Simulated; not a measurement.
# Cr2O2Br2, r2SCAN +U: a self-consistent calculation at fixed positions

Program: an electronic-structure code (development build), plane waves with its own PAW datasets. The cell matches entry 1534386 of the Crystallography Open Database, at 1.011 times its volume per atom.

## Input

Lengths are in Å, energies in eV and positions fractional. Keys for the starting density, mixing and convergence are left out.

```yaml
crystal:
  lattice:
    - [3.87714353, 0.0, 0.0]
    - [0.0, 3.24383326, 0.0]
    - [0.0, 0.0, 8.39060831]
  atoms:
    - { symbol: Cr, position: [0.25, 0.25, 0.102] }
    - { symbol: Cr, position: [0.75, 0.75, 0.898] }
    - { symbol: O, position: [0.25, 0.75, 0.965] }
    - { symbol: O, position: [0.75, 0.25, 0.035] }
    - { symbol: Br, position: [0.25, 0.75, 0.32] }
    - { symbol: Br, position: [0.75, 0.25, 0.68] }
kpoints:
  mp_grid: { grid: [5, 6, 2], shift: [0.0, 0.0, 0.5] }
magnetization:
  spin_polarized: true
scf:
  occupations: { method: fermi_dirac }
hamiltonian:
  pseudopotentials: { kind: paw }
  xc: r2scan
  hubbard:
    projectors: all-electron-ortho-atomic
    sites: [{ species: Cr, l: d, u_eff: 3.54 }]
basis:
  ecutwfc: 500
```

## Result

- Free energy: -13489.7681 eV per cell, -2248.2947 eV per atom (its zero depends on the PAW datasets)
- Energy extrapolated to zero smearing: -13489.7681 eV per cell
- Valence electrons: 54
- k-points at the start of the run: 12
- Spin: collinear
- Total spin moment of the cell: about 6.0 μB

Electrons near each atom are the smooth valence density's integral over a sphere (radii in Å: Cr 1.40, O 0.95, Br 1.40). The spheres may overlap, only waves up to 11 Å⁻¹ are summed, and the values aren't ionic charges. The spin moments are the program's own, from other spheres that don't overlap.

| Atom | Electrons | Spin moment, μB |
|---|---|---|
| Cr 1 | 13.71 | 2.53 |
| Cr 2 | 13.71 | 2.53 |
| O 3 | 5.82 | -0.04 |
| O 4 | 5.82 | -0.04 |
| Br 5 | 6.22 | -0.04 |
| Br 6 | 6.22 | -0.04 |

Long-wave Fourier components of the smooth valence density, as its integral over the cell times exp(-iG·r), in electrons:

| h k l | d, Å | Re | Im |
|---|---|---|---|
| 0 0 1 | 8.391 | 26.9 | 0.00 |
| 0 0 2 | 4.195 | 9.89 | 0.00 |
| 1 0 1 | 3.520 | -16.6 | 0.00 |
| 1 0 -1 | 3.520 | 16.6 | 0.00 |
| 0 1 1 | 3.026 | -7.73 | 0.00 |
| 0 1 -1 | 3.026 | 7.73 | 0.00 |
| 1 0 2 | 2.847 | -9.57 | 0.00 |
| 1 0 -2 | 2.847 | 9.57 | 0.00 |
| 0 0 3 | 2.797 | 5.57 | 0.00 |
| 0 1 2 | 2.566 | -22.5 | 0.00 |
| 0 1 -2 | 2.566 | 22.5 | 0.00 |
| 1 1 0 | 2.488 | -4.64 | 0.00 |
| 1 -1 0 | 2.488 | 4.64 | 0.00 |
| 1 1 1 | 2.385 | -6.56 | 0.00 |

This state isn't known to be the ground state.
